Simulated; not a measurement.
# Rh4Th2, r2SCAN: a self-consistent calculation at fixed positions

Program: an electronic-structure code (development build), plane waves with its own PAW datasets. The cell matches entry 1523002 of the Crystallography Open Database, at 0.990 times its volume per atom.

## Input

Lengths are in Å, energies in eV and positions fractional. Keys for the starting density, mixing and convergence are left out.

```yaml
crystal:
  lattice:
    - [2.306332, 3.994683, 0.0]
    - [-2.306332, 3.994683, 0.0]
    - [0.0, 0.0, 5.828358]
  atoms:
    - { symbol: Rh, position: [0.0, 0.0, 0.0] }
    - { symbol: Rh, position: [0.0, 0.0, 0.5] }
    - { symbol: Th, position: [0.3333, 0.3334, 0.25] }
    - { symbol: Th, position: [0.6666, 0.6667, 0.75] }
    - { symbol: Rh, position: [0.3333, 0.3334, 0.75] }
    - { symbol: Rh, position: [0.6666, 0.6667, 0.25] }
kpoints:
  mp_grid: { grid: [5, 5, 3], shift: [0.0, 0.0, 0.5] }
magnetization:
  spin_polarized: false
scf:
  occupations: { method: fermi_dirac }
  lower_state_search: "off"
hamiltonian:
  pseudopotentials: { kind: paw }
  xc: r2scan
basis:
  ecutwfc: 500
```

## Result

- Free energy: -52155.0460 eV per cell, -8692.5077 eV per atom (its zero depends on the PAW datasets)
- Energy extrapolated to zero smearing: -52155.0237 eV per cell
- Valence electrons: 92
- k-points at the start of the run: 18
- Spin: not polarised

Electrons near each atom are the smooth valence density's integral over a sphere (radii in Å: Rh 1.40, Th 1.40). The spheres may overlap, only waves up to 11 Å⁻¹ are summed, and the values aren't ionic charges.

| Atom | Electrons |
|---|---|
| Rh 1 | 16.35 |
| Rh 2 | 16.35 |
| Th 3 | 8.87 |
| Th 4 | 8.87 |
| Rh 5 | 16.68 |
| Rh 6 | 16.68 |

Long-wave Fourier components of the smooth valence density, as its integral over the cell times exp(-iG·r), in electrons:

| h k l | d, Å | Re | Im |
|---|---|---|---|
| 0 1 0 | 3.995 | 6.88 | 0.01 |
| 1 0 0 | 3.995 | 6.88 | -0.01 |
| 1 1 0 | 3.995 | 6.89 | 0.00 |
| 0 1 1 | 3.295 | 12.1 | 0.00 |
| 0 1 -1 | 3.295 | -12.1 | 0.00 |
| 1 0 1 | 3.295 | 12.1 | 0.00 |
| 1 0 -1 | 3.295 | -12.1 | 0.00 |
| 1 1 1 | 3.295 | -12.1 | 0.00 |
| 1 1 -1 | 3.295 | 12.1 | 0.00 |
| 0 0 2 | 2.914 | -7.31 | 0.00 |
| 0 1 2 | 2.354 | 27.2 | 0.00 |
| 0 1 -2 | 2.354 | 27.2 | 0.00 |
| 1 0 2 | 2.354 | 27.2 | 0.00 |
| 1 0 -2 | 2.354 | 27.2 | 0.00 |

This state isn't known to be the ground state.
